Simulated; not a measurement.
# B4Os4, r2SCAN: a self-consistent calculation at fixed positions

Program: an electronic-structure code (development build), plane waves with its own PAW datasets. The cell is a known structure type with other elements put in, at an estimated volume. It was generated, and needn't be a real material.

## Input

Lengths are in Å, energies in eV and positions fractional. Keys for the starting density, mixing and convergence are left out.

```yaml
crystal:
  lattice:
    - [4.23033548, 0.0, 0.0]
    - [0.0, 4.23033548, 0.0]
    - [0.0, 0.0, 4.23033548]
  atoms:
    - { symbol: B, position: [0.84, 0.84, 0.84] }
    - { symbol: B, position: [0.66, 0.16, 0.34] }
    - { symbol: B, position: [0.34, 0.66, 0.16] }
    - { symbol: B, position: [0.16, 0.34, 0.66] }
    - { symbol: Os, position: [0.14, 0.14, 0.14] }
    - { symbol: Os, position: [0.36, 0.86, 0.64] }
    - { symbol: Os, position: [0.64, 0.36, 0.86] }
    - { symbol: Os, position: [0.86, 0.64, 0.36] }
kpoints:
  mp_grid: { grid: [4, 4, 4], shift: [0.5, 0.5, 0.5] }
magnetization:
  spin_polarized: false
scf:
  occupations: { method: gaussian, width: 0.0118 }
  lower_state_search: "off"
hamiltonian:
  pseudopotentials: { kind: paw }
  xc: r2scan
basis:
  ecutwfc: 500
```

## Result

- Free energy: -46214.4377 eV per cell, -5776.8047 eV per atom (its zero depends on the PAW datasets)
- Energy extrapolated to zero smearing: -46214.4377 eV per cell
- Valence electrons: 76
- k-points at the start of the run: 4
- Spin: not polarised

Electrons near each atom are the smooth valence density's integral over a sphere (radii in Å: B 1.15, Os 1.40). The spheres may overlap, only waves up to 11 Å⁻¹ are summed, and the values aren't ionic charges.

| Atom | Electrons |
|---|---|
| B 1 | 3.25 |
| B 2 | 3.25 |
| B 3 | 3.25 |
| B 4 | 3.25 |
| Os 5 | 15.77 |
| Os 6 | 15.77 |
| Os 7 | 15.77 |
| Os 8 | 15.77 |

Long-wave Fourier components of the smooth valence density, as the integral over the cell of the density times exp(-iG·r), in electrons:

| h k l | d, Å | Re | Im |
|---|---|---|---|
| 0 1 1 | 2.991 | 0.00 | -15.4 |
| 0 1 -1 | 2.991 | 0.00 | -15.4 |
| 1 0 1 | 2.991 | 0.00 | -15.4 |
| 1 0 -1 | 2.991 | 0.00 | 15.4 |
| 1 1 0 | 2.991 | 0.00 | -15.4 |
| 1 -1 0 | 2.991 | 0.00 | -15.4 |
| 1 1 1 | 2.442 | 7.95 | 10.7 |
| 1 1 -1 | 2.442 | 7.95 | -10.7 |
| 1 -1 1 | 2.442 | 7.95 | -10.7 |
| 1 -1 -1 | 2.442 | 7.95 | 10.7 |
| 0 0 2 | 2.115 | -5.20 | 0.00 |
| 0 2 0 | 2.115 | -5.20 | 0.00 |
| 2 0 0 | 2.115 | -5.20 | 0.00 |
| 0 1 2 | 1.892 | 0.00 | -10.7 |

This state isn't known to be the ground state.
